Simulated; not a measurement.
# Re2Pr2Si2, a composed functional: a self-consistent calculation at fixed positions

Program: an electronic-structure code (development build), plane waves with its own PAW datasets. The cell is a known structure type with other elements put in, then strained and with its atoms displaced. It was generated, and needn't be a real material.

## Input

Lengths are in Å, energies in eV and positions fractional. Keys for the starting density, mixing and convergence are left out.

```yaml
crystal:
  lattice:
    - [4.290763, 0.01186, -0.008042]
    - [0.01186, 4.279796, 0.003549]
    - [-0.013199, 0.005824, 7.011015]
  atoms:
    - { symbol: Re, position: [0.757072, 0.203677, 0.990245] }
    - { symbol: Re, position: [0.262622, 0.769899, 0.004979] }
    - { symbol: Pr, position: [0.262048, 0.268069, 0.671877] }
    - { symbol: Pr, position: [0.744396, 0.761299, 0.322368] }
    - { symbol: Si, position: [0.266118, 0.262801, 0.163901] }
    - { symbol: Si, position: [0.75963, 0.770647, 0.810892] }
kpoints:
  mp_grid: { grid: [4, 4, 3], shift: [0.0, 0.0, 0.5] }
magnetization:
  spin_polarized: false
scf:
  occupations: { method: fermi_dirac }
  lower_state_search: "off"
hamiltonian:
  pseudopotentials: { kind: paw }
  xc: { exchange: b88, correlation: pbe }
basis:
  ecutwfc: 420
```

## Result

- Free energy: -37010.7641 eV per cell, -6168.4607 eV per atom (its zero depends on the PAW datasets)
- Energy extrapolated to zero smearing: -37010.3492 eV per cell
- Valence electrons: 64
- k-points at the start of the run: 26
- Spin: not polarised

Electrons near each atom are the smooth valence density's integral over a sphere (radii in Å: Re 1.40, Pr 1.40, Si 1.40). The spheres may overlap, only waves up to 11 Å⁻¹ are summed, and the values aren't ionic charges.

| Atom | Electrons |
|---|---|
| Re 1 | 13.93 |
| Re 2 | 13.87 |
| Pr 3 | 10.46 |
| Pr 4 | 10.47 |
| Si 5 | 3.90 |
| Si 6 | 3.86 |

Long-wave Fourier components of the smooth valence density, as its integral over the cell times exp(-iG·r), in electrons:

| h k l | d, Å | Re | Im |
|---|---|---|---|
| 0 0 1 | 7.011 | 19.7 | 0.45 |
| 1 0 0 | 4.291 | -1.42 | 0.06 |
| 0 1 0 | 4.280 | 4.34 | 0.40 |
| 1 0 -1 | 3.666 | -8.75 | -0.08 |
| 0 1 1 | 3.656 | 14.8 | -0.39 |
| 1 0 1 | 3.654 | 8.65 | 0.04 |
| 0 1 -1 | 3.650 | -6.21 | 1.03 |
| 0 0 2 | 3.506 | 8.90 | -0.04 |
| 1 1 0 | 3.038 | 2.80 | 2.11 |
| 1 -1 0 | 3.022 | -2.67 | 3.28 |
| 1 1 -1 | 2.789 | 19.4 | -0.34 |
| 1 1 1 | 2.787 | 17.6 | 0.31 |
| 1 -1 -1 | 2.779 | -18.4 | 2.10 |
| 1 -1 1 | 2.771 | -18.3 | 1.68 |

This state isn't known to be the ground state.
